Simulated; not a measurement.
# Hf4GaSi4, PBE: a self-consistent calculation at fixed positions

Program: an electronic-structure code (development build), plane waves with its own PAW datasets. The cell is a known structure type with other elements put in, then strained and with its atoms displaced. It was generated, and needn't be a real material.

## Input

Lengths are in Å, energies in eV and positions fractional. Keys for the starting density, mixing and convergence are left out.

```yaml
crystal:
  lattice:
    - [0.053967, 3.773119, -0.042243]
    - [4.714702, -1.816798, 0.045608]
    - [-1.872942, 1.950865, -8.118777]
  atoms:
    - { symbol: Hf, position: [0.060844, 0.824155, 0.630801] }
    - { symbol: Hf, position: [0.877842, 0.141933, 0.37642] }
    - { symbol: Hf, position: [0.746818, 0.359643, 0.85201] }
    - { symbol: Hf, position: [0.310223, 0.652988, 0.151815] }
    - { symbol: Ga, position: [0.990193, 0.968843, 0.988709] }
    - { symbol: Si, position: [0.424578, 0.379927, 0.586009] }
    - { symbol: Si, position: [0.617838, 0.594316, 0.394293] }
    - { symbol: Si, position: [0.413804, 0.777691, 0.850534] }
    - { symbol: Si, position: [0.574994, 0.258033, 0.146655] }
kpoints:
  mp_grid: { grid: [5, 4, 3], shift: [0.0, 0.5, 0.0] }
magnetization:
  spin_polarized: false
scf:
  occupations: { method: fermi_dirac }
  lower_state_search: "off"
hamiltonian:
  pseudopotentials: { kind: paw }
  xc: pbe
basis:
  ecutwfc: 420
```

## Result

- Free energy: -69215.1831 eV per cell, -7690.5759 eV per atom (its zero depends on the PAW datasets)
- Energy extrapolated to zero smearing: -69215.1291 eV per cell
- Valence electrons: 133
- k-points at the start of the run: 30
- Spin: not polarised

Electrons near each atom are the smooth valence density's integral over a sphere (radii in Å: Hf 1.40, Ga 1.40, Si 1.40). The spheres may overlap, only waves up to 11 Å⁻¹ are summed, and the values aren't ionic charges.

| Atom | Electrons |
|---|---|
| Hf 1 | 24.18 |
| Hf 2 | 24.18 |
| Hf 3 | 24.17 |
| Hf 4 | 24.21 |
| Ga 5 | 12.73 |
| Si 6 | 4.02 |
| Si 7 | 4.11 |
| Si 8 | 4.14 |
| Si 9 | 3.98 |

Long-wave Fourier components of the smooth valence density, as its integral over the cell times exp(-iG·r), in electrons:

| h k l | d, Å | Re | Im |
|---|---|---|---|
| 0 0 1 | 8.086 | 5.35 | 0.98 |
| 0 1 0 | 4.609 | 4.44 | 5.33 |
| 0 1 -1 | 4.480 | -17.2 | 3.31 |
| 0 0 2 | 4.043 | -3.09 | 2.01 |
| 0 1 1 | 3.653 | -16.5 | -0.34 |
| 1 0 0 | 3.501 | 28.4 | 8.40 |
| 0 1 -2 | 3.468 | -40.2 | -4.53 |
| 1 -1 1 | 3.451 | 39.6 | -0.26 |
| 1 0 1 | 3.403 | -28.6 | 6.33 |
| 1 -1 0 | 3.302 | -13.5 | 1.23 |
| 1 -1 2 | 3.060 | 5.14 | -7.04 |
| 1 0 -1 | 3.051 | -2.18 | -11.7 |
| 1 0 2 | 2.866 | -39.3 | 5.05 |
| 1 -1 -1 | 2.773 | -48.2 | 0.40 |

This state isn't known to be the ground state.
